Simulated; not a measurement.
# PIn, PBE: a self-consistent calculation at fixed positions

Program: an electronic-structure code (development build), plane waves with its own PAW datasets. The cell matches entry 1010146 of the Crystallography Open Database, at 1.038 times its volume per atom.

## Input

Lengths are in Å, energies in eV and positions fractional. Keys for the starting density, mixing and convergence are left out.

```yaml
crystal:
  lattice:
    - [0.0, 2.966912, 2.966912]
    - [2.966912, 0.0, 2.966912]
    - [2.966912, 2.966912, 0.0]
  atoms:
    - { symbol: P, position: [0.25, 0.25, 0.25] }
    - { symbol: In, position: [0.0, 0.0, 0.0] }
kpoints:
  mp_grid: { grid: [5, 5, 5], shift: [0.0, 0.0, 0.0] }
magnetization:
  spin_polarized: false
scf:
  occupations: { method: fermi_dirac }
  lower_state_search: "off"
hamiltonian:
  pseudopotentials: { kind: paw }
  xc: pbe
basis:
  ecutwfc: 420
```

## Result

- Free energy: -6353.9723 eV per cell, -3176.9861 eV per atom (its zero depends on the PAW datasets)
- Energy extrapolated to zero smearing: -6353.9714 eV per cell
- Valence electrons: 18
- k-points at the start of the run: 10
- Spin: not polarised

Electrons near each atom are the smooth valence density's integral over a sphere (radii in Å: P 1.39, In 1.40). The spheres may overlap, only waves up to 11 Å⁻¹ are summed, and the values aren't ionic charges.

| Atom | Electrons |
|---|---|
| P 1 | 4.55 |
| In 2 | 11.53 |

Long-wave Fourier components of the smooth valence density, as its integral over the cell times exp(-iG·r), in electrons:

| h k l | d, Å | Re | Im |
|---|---|---|---|
| 0 0 1 | 3.426 | 8.37 | -2.36 |
| 0 1 0 | 3.426 | 8.37 | -2.36 |
| 1 0 0 | 3.426 | 8.37 | -2.36 |
| 1 1 1 | 3.426 | 8.37 | 2.36 |
| 0 1 1 | 2.967 | 5.73 | 0.00 |
| 1 0 1 | 2.967 | 5.73 | 0.00 |
| 1 1 0 | 2.967 | 5.73 | 0.00 |
| 0 1 -1 | 2.098 | 5.52 | 0.00 |
| 1 0 -1 | 2.098 | 5.52 | 0.00 |
| 1 1 2 | 2.098 | 5.52 | 0.00 |
| 1 2 1 | 2.098 | 5.52 | 0.00 |
| 1 -1 0 | 2.098 | 5.52 | 0.00 |
| 2 1 1 | 2.098 | 5.52 | 0.00 |
| 0 1 2 | 1.789 | 3.95 | -0.01 |

This state isn't known to be the ground state.
